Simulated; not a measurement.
# SH2, a composed functional: a self-consistent calculation at fixed positions

Program: an electronic-structure code (development build), plane waves with its own PAW datasets. The system is an isolated atom, molecule or cluster in a periodic box.

## Input

Lengths are in Å, energies in eV and positions fractional. Keys for the starting density, mixing and convergence are left out.

```yaml
crystal:
  lattice:
    - [11.966017, 0.0, 0.0]
    - [0.0, 11.369562, 0.0]
    - [0.0, 0.0, 11.084923]
  atoms:
    - { symbol: S, position: [0.492534162, 0.549707671, 0.461854938] }
    - { symbol: H, position: [0.427847146, 0.450292329, 0.463093233] }
    - { symbol: H, position: [0.572152854, 0.511663294, 0.538145062] }
kpoints:
  mp_grid: { grid: [1, 1, 1], shift: [0, 0, 0] }
magnetization:
  spin_polarized: false
scf:
  occupations: { method: gaussian, width: 0.0529 }
hamiltonian:
  pseudopotentials: { kind: paw }
  xc: { exchange: pbe, correlation: pbe, exx: { coeff: 0.14 } }
basis:
  ecutwfc: 420
```

## Result

- Free energy: -934.5329 eV per cell, -311.5110 eV per atom (its zero depends on the PAW datasets)
- Valence electrons: 8
- k-points at the start of the run: 1
- Spin: not polarised

Electrons near each atom are the smooth valence density's integral over a sphere (radii in Å: S 1.32, H 0.66). The spheres may overlap, only waves up to 11 Å⁻¹ are summed, and the values aren't ionic charges.

| Atom | Electrons |
|---|---|
| S 1 | 5.60 |
| H 2 | 0.73 |
| H 3 | 0.75 |

Long-wave Fourier components of the smooth valence density, as its integral over the cell times exp(-iG·r), in electrons:

| h k l | d, Å | Re | Im |
|---|---|---|---|
| 1 0 0 | 11.966 | -7.45 | -0.28 |
| 0 1 0 | 11.370 | -7.25 | 1.60 |
| 0 0 1 | 11.085 | -7.31 | -1.37 |
| 1 1 0 | 8.242 | 6.73 | -1.30 |
| 1 -1 0 | 8.242 | 6.77 | 1.75 |
| 1 0 1 | 8.132 | 6.65 | 1.57 |
| 1 0 -1 | 8.132 | 6.97 | -1.04 |
| 0 1 1 | 7.937 | 6.94 | -0.22 |
| 0 1 -1 | 7.937 | 6.33 | -2.67 |
| 1 1 1 | 6.614 | -6.29 | 0.01 |
| 1 1 -1 | 6.614 | -6.02 | 2.32 |
| 1 -1 1 | 6.614 | -5.75 | -2.76 |
| 1 -1 -1 | 6.614 | -6.64 | -0.42 |
| 2 0 0 | 5.983 | 6.01 | 0.47 |

This state isn't known to be the ground state.
